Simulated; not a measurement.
# N3Si3B, PBE: a self-consistent calculation at fixed positions

Program: an electronic-structure code (development build), plane waves with its own PAW datasets. The cell is a known structure type with other elements put in, at an estimated volume. It was generated, and needn't be a real material.

## Input

Lengths are in Å, energies in eV and positions fractional. Keys for the starting density, mixing and convergence are left out.

```yaml
crystal:
  lattice:
    - [3.154231, 0.0, 0.0]
    - [0.0, 3.154231, 0.0]
    - [0.0, 0.0, 7.299148]
  atoms:
    - { symbol: "N", position: [0.0, 0.0, 0.3354] }
    - { symbol: "N", position: [0.0, 0.0, 0.6646] }
    - { symbol: Si, position: [0.5, 0.5, 0.2778] }
    - { symbol: Si, position: [0.5, 0.5, 0.7222] }
    - { symbol: "N", position: [0.5, 0.5, 0.0] }
    - { symbol: Si, position: [0.0, 0.0, 0.0] }
    - { symbol: B, position: [0.0, 0.0, 0.5] }
kpoints:
  mp_grid: { grid: [6, 6, 3], shift: [0.0, 0.0, 0.0] }
magnetization:
  spin_polarized: false
scf:
  occupations: { method: fermi_dirac }
  lower_state_search: "off"
hamiltonian:
  pseudopotentials: { kind: paw }
  xc: pbe
basis:
  ecutwfc: 420
```

## Result

- Free energy: -3207.8763 eV per cell, -458.2680 eV per atom (its zero depends on the PAW datasets)
- Energy extrapolated to zero smearing: -3207.8435 eV per cell
- Valence electrons: 30
- k-points at the start of the run: 20
- Spin: not polarised

Electrons near each atom are the smooth valence density's integral over a sphere (radii in Å: N 1.02, Si 1.40, B 1.15). The spheres may overlap, only waves up to 11 Å⁻¹ are summed, and the values aren't ionic charges.

| Atom | Electrons |
|---|---|
| N 1 | 5.31 |
| N 2 | 5.31 |
| Si 3 | 3.34 |
| Si 4 | 3.34 |
| N 5 | 4.86 |
| Si 6 | 3.27 |
| B 7 | 5.52 |

Long-wave Fourier components of the smooth valence density, as its integral over the cell times exp(-iG·r), in electrons:

| h k l | d, Å | Re | Im |
|---|---|---|---|
| 0 0 1 | 7.299 | -0.65 | 0.00 |
| 0 0 2 | 3.650 | 0.62 | 0.00 |
| 0 1 0 | 3.154 | 3.83 | 0.00 |
| 1 0 0 | 3.154 | 3.83 | 0.00 |
| 0 1 1 | 2.895 | -6.67 | 0.00 |
| 0 1 -1 | 2.895 | -6.67 | 0.00 |
| 1 0 1 | 2.895 | -6.67 | 0.00 |
| 1 0 -1 | 2.895 | -6.67 | 0.00 |
| 0 0 3 | 2.433 | 8.45 | 0.00 |
| 0 1 2 | 2.386 | -3.31 | 0.00 |
| 0 1 -2 | 2.386 | -3.31 | 0.00 |
| 1 0 2 | 2.386 | -3.31 | 0.00 |
| 1 0 -2 | 2.386 | -3.31 | 0.00 |
| 1 1 0 | 2.230 | 9.16 | 0.00 |

This state isn't known to be the ground state.
